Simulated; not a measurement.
# O6Tl6F2C2, r2SCAN: a self-consistent calculation at fixed positions

Program: an electronic-structure code (development build), plane waves with its own PAW datasets. The cell matches entry 2106817 of the Crystallography Open Database, at 1.045 times its volume per atom.

## Input

Lengths are in Å, energies in eV and positions fractional. Keys for the starting density, mixing and convergence are left out.

```yaml
crystal:
  lattice:
    - [3.863216, 6.510227, 0.0]
    - [-3.758681, 6.510227, 0.0]
    - [0.0, 0.0, 6.159427]
  atoms:
    - { symbol: O, position: [0.6764, 0.5051, 0.25] }
    - { symbol: O, position: [0.3236, 0.4949, 0.75] }
    - { symbol: O, position: [0.8114, 0.1746, 0.25] }
    - { symbol: O, position: [0.1886, 0.8254, 0.75] }
    - { symbol: O, position: [0.0142, 0.3028, 0.25] }
    - { symbol: O, position: [0.9858, 0.6972, 0.75] }
    - { symbol: Tl, position: [0.25, 0.908, 0.25] }
    - { symbol: Tl, position: [0.75, 0.092, 0.75] }
    - { symbol: Tl, position: [0.8417, 0.7471, 0.25] }
    - { symbol: Tl, position: [0.1583, 0.2529, 0.75] }
    - { symbol: F, position: [0.5, 0.0, 0.0] }
    - { symbol: F, position: [0.5, 0.0, 0.5] }
    - { symbol: C, position: [0.8303, 0.3271, 0.25] }
    - { symbol: C, position: [0.1697, 0.6729, 0.75] }
    - { symbol: Tl, position: [0.4074, 0.3437, 0.25] }
    - { symbol: Tl, position: [0.5926, 0.6563, 0.75] }
kpoints:
  mp_grid: { grid: [3, 3, 3], shift: [0.5, 0.0, 0.0] }
magnetization:
  spin_polarized: false
scf:
  occupations: { method: fermi_dirac, width: 0.0117 }
  lower_state_search: "off"
hamiltonian:
  pseudopotentials: { kind: paw }
  xc: r2scan
basis:
  ecutwfc: 500
```

## Result

- Free energy: -74286.2114 eV per cell, -4642.8882 eV per atom (its zero depends on the PAW datasets)
- Energy extrapolated to zero smearing: -74286.2114 eV per cell
- Valence electrons: 136
- k-points at the start of the run: 10
- Spin: not polarised

Electrons near each atom are the smooth valence density's integral over a sphere (radii in Å: O 0.95, Tl 1.40, F 0.96, C 1.06). The spheres may overlap, only waves up to 11 Å⁻¹ are summed, and the values aren't ionic charges.

| Atom | Electrons |
|---|---|
| O 1 | 5.96 |
| O 2 | 5.96 |
| O 3 | 6.05 |
| O 4 | 6.05 |
| O 5 | 5.91 |
| O 6 | 5.91 |
| Tl 7 | 11.12 |
| Tl 8 | 11.12 |
| Tl 9 | 11.11 |
| Tl 10 | 11.11 |
| F 11 | 6.66 |
| F 12 | 6.66 |
| C 13 | 6.20 |
| C 14 | 6.20 |
| Tl 15 | 11.12 |
| Tl 16 | 11.12 |

Long-wave Fourier components of the smooth valence density, as its integral over the cell times exp(-iG·r), in electrons:

| h k l | d, Å | Re | Im |
|---|---|---|---|
| 1 0 0 | 6.601 | -6.05 | 0.00 |
| 0 1 0 | 6.555 | 6.23 | 0.00 |
| 1 1 0 | 6.510 | -4.84 | 0.00 |
| 1 0 1 | 4.503 | 9.98 | 0.00 |
| 1 0 -1 | 4.503 | -9.98 | 0.00 |
| 0 1 1 | 4.489 | -10.7 | 0.00 |
| 0 1 -1 | 4.489 | 10.7 | 0.00 |
| 1 1 1 | 4.474 | -10.1 | 0.00 |
| 1 1 -1 | 4.474 | 10.1 | 0.00 |
| 1 -1 0 | 3.811 | -0.91 | 0.00 |
| 2 1 0 | 3.785 | 1.07 | 0.00 |
| 1 2 0 | 3.759 | -2.20 | 0.00 |
| 2 0 0 | 3.300 | -9.13 | 0.00 |
| 0 2 0 | 3.277 | -9.13 | 0.00 |

This state isn't known to be the ground state.
